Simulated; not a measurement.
# AlCa3Te6, r2SCAN: a self-consistent calculation at fixed positions

Program: an electronic-structure code (development build), plane waves with its own PAW datasets. The cell is a known structure type with other elements put in, at an estimated volume. It was generated, and needn't be a real material.

## Input

Lengths are in Å, energies in eV and positions fractional. Keys for the starting density, mixing and convergence are left out.

```yaml
crystal:
  lattice:
    - [0.0, 7.169277, 0.0]
    - [3.588461, -3.584639, 5.071799]
    - [3.588461, 3.584639, -5.071799]
  atoms:
    - { symbol: Al, position: [0.0, 0.0, 0.0] }
    - { symbol: Ca, position: [0.5, 0.5, 0.5] }
    - { symbol: Ca, position: [0.7501, 0.2501, 0.7499] }
    - { symbol: Ca, position: [0.2499, 0.7499, 0.2501] }
    - { symbol: Te, position: [0.2186, 0.2186, 0.7814] }
    - { symbol: Te, position: [0.7814, 0.7814, 0.2186] }
    - { symbol: Te, position: [0.216, 0.2335, 0.2335] }
    - { symbol: Te, position: [0.784, 0.7665, 0.7665] }
    - { symbol: Te, position: [0.784, 0.2335, 0.2335] }
    - { symbol: Te, position: [0.216, 0.7665, 0.7665] }
kpoints:
  mp_grid: { grid: [3, 3, 3], shift: [0.0, 0.0, 0.0] }
magnetization:
  spin_polarized: false
scf:
  occupations: { method: methfessel_paxton, width: 0.0412 }
  lower_state_search: "off"
hamiltonian:
  pseudopotentials: { kind: paw }
  xc: r2scan
basis:
  ecutwfc: 500
```

## Result

- Free energy: -47974.1672 eV per cell, -4797.4167 eV per atom (its zero depends on the PAW datasets)
- Energy extrapolated to zero smearing: -47974.1672 eV per cell
- Valence electrons: 129
- k-points at the start of the run: 8
- Spin: not polarised

Electrons near each atom are the smooth valence density's integral over a sphere (radii in Å: Al 1.40, Ca 1.40, Te 1.40). The spheres may overlap, only waves up to 11 Å⁻¹ are summed, and the values aren't ionic charges.

| Atom | Electrons |
|---|---|
| Al 1 | 4.31 |
| Ca 2 | 8.80 |
| Ca 3 | 8.25 |
| Ca 4 | 8.25 |
| Te 5 | 14.43 |
| Te 6 | 14.43 |
| Te 7 | 14.43 |
| Te 8 | 14.43 |
| Te 9 | 14.43 |
| Te 10 | 14.43 |

Long-wave Fourier components of the smooth valence density, as its integral over the cell times exp(-iG·r), in electrons:

| h k l | d, Å | Re | Im |
|---|---|---|---|
| 0 0 1 | 5.859 | 4.69 | 0.00 |
| 0 1 0 | 5.859 | 4.69 | 0.00 |
| 1 0 0 | 5.855 | 10.6 | 0.00 |
| 1 -1 1 | 5.855 | 10.6 | 0.00 |
| 1 0 1 | 5.072 | 21.5 | 0.00 |
| 1 -1 0 | 5.072 | 21.5 | 0.00 |
| 0 1 -1 | 5.072 | 22.5 | 0.00 |
| 0 1 1 | 3.588 | -0.79 | 0.00 |
| 1 1 0 | 3.586 | 0.91 | 0.00 |
| 1 0 -1 | 3.586 | 0.91 | 0.00 |
| 1 -2 1 | 3.586 | 0.91 | 0.00 |
| 1 -1 2 | 3.586 | 0.91 | 0.00 |
| 2 -1 1 | 3.585 | 2.16 | 0.00 |
| 1 0 2 | 3.059 | -9.15 | 0.00 |

This state isn't known to be the ground state.
